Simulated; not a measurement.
# F5VHf, r2SCAN: a self-consistent calculation at fixed positions

Program: an electronic-structure code (development build), plane waves with its own PAW datasets. The cell is a crystal's, with a point defect. It was generated, and needn't be a real material.

## Input

Lengths are in Å, energies in eV and positions fractional. Keys for the starting density, mixing and convergence are left out.

```yaml
crystal:
  lattice:
    - [-0.09093, 4.223125, 4.183228]
    - [3.980097, 0.04595, 4.046348]
    - [3.915482, 4.02163, 0.110565]
  atoms:
    - { symbol: F, position: [0.25105, 0.237334, 0.746602] }
    - { symbol: F, position: [0.735385, 0.733001, 0.249522] }
    - { symbol: F, position: [0.233329, 0.745029, 0.776519] }
    - { symbol: F, position: [0.27288, 0.740986, 0.226749] }
    - { symbol: F, position: [0.768032, 0.25219, 0.721041] }
    - { symbol: V, position: [0.501936, 0.490344, 0.537776] }
    - { symbol: Hf, position: [0.002841, 0.995282, 0.020711] }
kpoints:
  mp_grid: { grid: [4, 4, 4], shift: [0.5, 0.0, 0.0] }
magnetization:
  spin_polarized: false
scf:
  occupations: { method: fermi_dirac, width: 0.0163 }
  lower_state_search: "off"
hamiltonian:
  pseudopotentials: { kind: paw }
  xc: r2scan
basis:
  ecutwfc: 500
```

## Result

- Free energy: -22703.6522 eV per cell, -3243.3789 eV per atom (its zero depends on the PAW datasets)
- Energy extrapolated to zero smearing: -22703.6468 eV per cell
- Valence electrons: 74
- k-points at the start of the run: 32
- Spin: not polarised

Electrons near each atom are the smooth valence density's integral over a sphere (radii in Å: F 0.96, V 1.40, Hf 1.40). The spheres may overlap, only waves up to 11 Å⁻¹ are summed, and the values aren't ionic charges.

| Atom | Electrons |
|---|---|
| F 1 | 6.78 |
| F 2 | 6.76 |
| F 3 | 6.80 |
| F 4 | 6.77 |
| F 5 | 6.77 |
| V 6 | 12.40 |
| Hf 7 | 24.09 |

Long-wave Fourier components of the smooth valence density, as its integral over the cell times exp(-iG·r), in electrons:

| h k l | d, Å | Re | Im |
|---|---|---|---|
| 1 0 0 | 4.839 | 10.7 | -6.50 |
| 1 1 1 | 4.697 | 10.4 | 5.56 |
| 0 1 0 | 4.630 | 10.0 | 6.25 |
| 0 0 1 | 4.532 | 11.5 | 5.73 |
| 1 0 1 | 4.091 | 35.7 | -5.48 |
| 1 1 0 | 4.054 | 36.1 | -1.44 |
| 0 1 1 | 3.991 | 47.4 | 0.82 |
| 2 1 1 | 2.971 | 9.06 | -4.86 |
| 1 -1 0 | 2.913 | 19.6 | -0.82 |
| 1 0 -1 | 2.851 | 18.8 | -1.28 |
| 1 2 1 | 2.837 | 19.3 | -4.22 |
| 1 1 2 | 2.804 | 18.1 | -6.98 |
| 0 1 -1 | 2.796 | 8.14 | 6.67 |
| 2 0 1 | 2.530 | 7.83 | -5.65 |

This state isn't known to be the ground state.
